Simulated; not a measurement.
# Ba2Zn2F8, a composed functional: a self-consistent calculation at fixed positions

Program: an electronic-structure code (development build), plane waves with its own PAW datasets. The cell is a known structure type with other elements put in, at an estimated volume, with no exact symmetry. It was generated, and needn't be a real material.

## Input

Lengths are in Å, energies in eV and positions fractional. Keys for the starting density, mixing and convergence are left out.

```yaml
crystal:
  lattice:
    - [4.31463081, -0.00129971, -0.00301102]
    - [2.1595686, -7.46049407, 0.00583043]
    - [0.00419414, 0.00589531, -5.98799872]
  atoms:
    - { symbol: Ba, position: [0.885113, 0.30215, 0.551679] }
    - { symbol: Ba, position: [0.153378, 0.717925, 0.032273] }
    - { symbol: Zn, position: [0.423424, 0.187179, 0.005559] }
    - { symbol: Zn, position: [0.60893, 0.814574, 0.496546] }
    - { symbol: F, position: [0.33551, 0.385372, 0.780051] }
    - { symbol: F, position: [0.706149, 0.606081, 0.300378] }
    - { symbol: F, position: [0.333952, 0.327467, 0.253448] }
    - { symbol: F, position: [0.669443, 0.673649, 0.758278] }
    - { symbol: F, position: [0.473003, 0.058999, 0.658138] }
    - { symbol: F, position: [0.540168, 0.925103, 0.175196] }
    - { symbol: F, position: [0.91669, 0.148385, 0.989103] }
    - { symbol: F, position: [0.069804, 0.844219, 0.479686] }
kpoints:
  mp_grid: { grid: [4, 3, 3], shift: [0.5, 0.5, 0.5] }
magnetization:
  spin_polarized: false
scf:
  occupations: { method: fermi_dirac }
  lower_state_search: "off"
hamiltonian:
  pseudopotentials: { kind: paw }
  xc: { exchange: { rpbe: 0.65, rpw86: 0.35 }, correlation: pbe }
basis:
  ecutwfc: 420
```

## Result

- Free energy: -25127.9911 eV per cell, -2093.9993 eV per atom (its zero depends on the PAW datasets)
- Energy extrapolated to zero smearing: -25127.9911 eV per cell
- Valence electrons: 100
- k-points at the start of the run: 18
- Spin: not polarised

Electrons near each atom are the smooth valence density's integral over a sphere (radii in Å: Ba 1.40, Zn 1.40, F 0.96). The spheres may overlap, only waves up to 11 Å⁻¹ are summed, and the values aren't ionic charges.

| Atom | Electrons |
|---|---|
| Ba 1 | 7.32 |
| Ba 2 | 7.30 |
| Zn 3 | 11.55 |
| Zn 4 | 11.65 |
| F 5 | 6.73 |
| F 6 | 6.73 |
| F 7 | 6.74 |
| F 8 | 6.73 |
| F 9 | 6.70 |
| F 10 | 6.71 |
| F 11 | 6.69 |
| F 12 | 6.70 |

Long-wave Fourier components of the smooth valence density, as its integral over the cell times exp(-iG·r), in electrons:

| h k l | d, Å | Re | Im |
|---|---|---|---|
| 0 1 0 | 7.460 | 7.91 | 0.78 |
| 0 0 1 | 5.988 | -1.04 | -0.31 |
| 0 1 -1 | 4.674 | -4.37 | -15.8 |
| 0 1 1 | 4.665 | 5.79 | -17.4 |
| 1 1 0 | 4.146 | -21.5 | 1.70 |
| 1 0 0 | 4.144 | -21.0 | 2.48 |
| 0 2 0 | 3.730 | -21.7 | 1.97 |
| 1 0 1 | 3.411 | -1.27 | -12.0 |
| 1 1 1 | 3.410 | 3.14 | 13.7 |
| 1 1 -1 | 3.407 | 4.26 | 11.1 |
| 1 0 -1 | 3.405 | -1.54 | -11.0 |
| 1 2 0 | 3.260 | 9.26 | 0.14 |
| 1 -1 0 | 3.258 | 10.0 | -0.72 |
| 0 2 -1 | 3.169 | -7.21 | -20.2 |

This state isn't known to be the ground state.
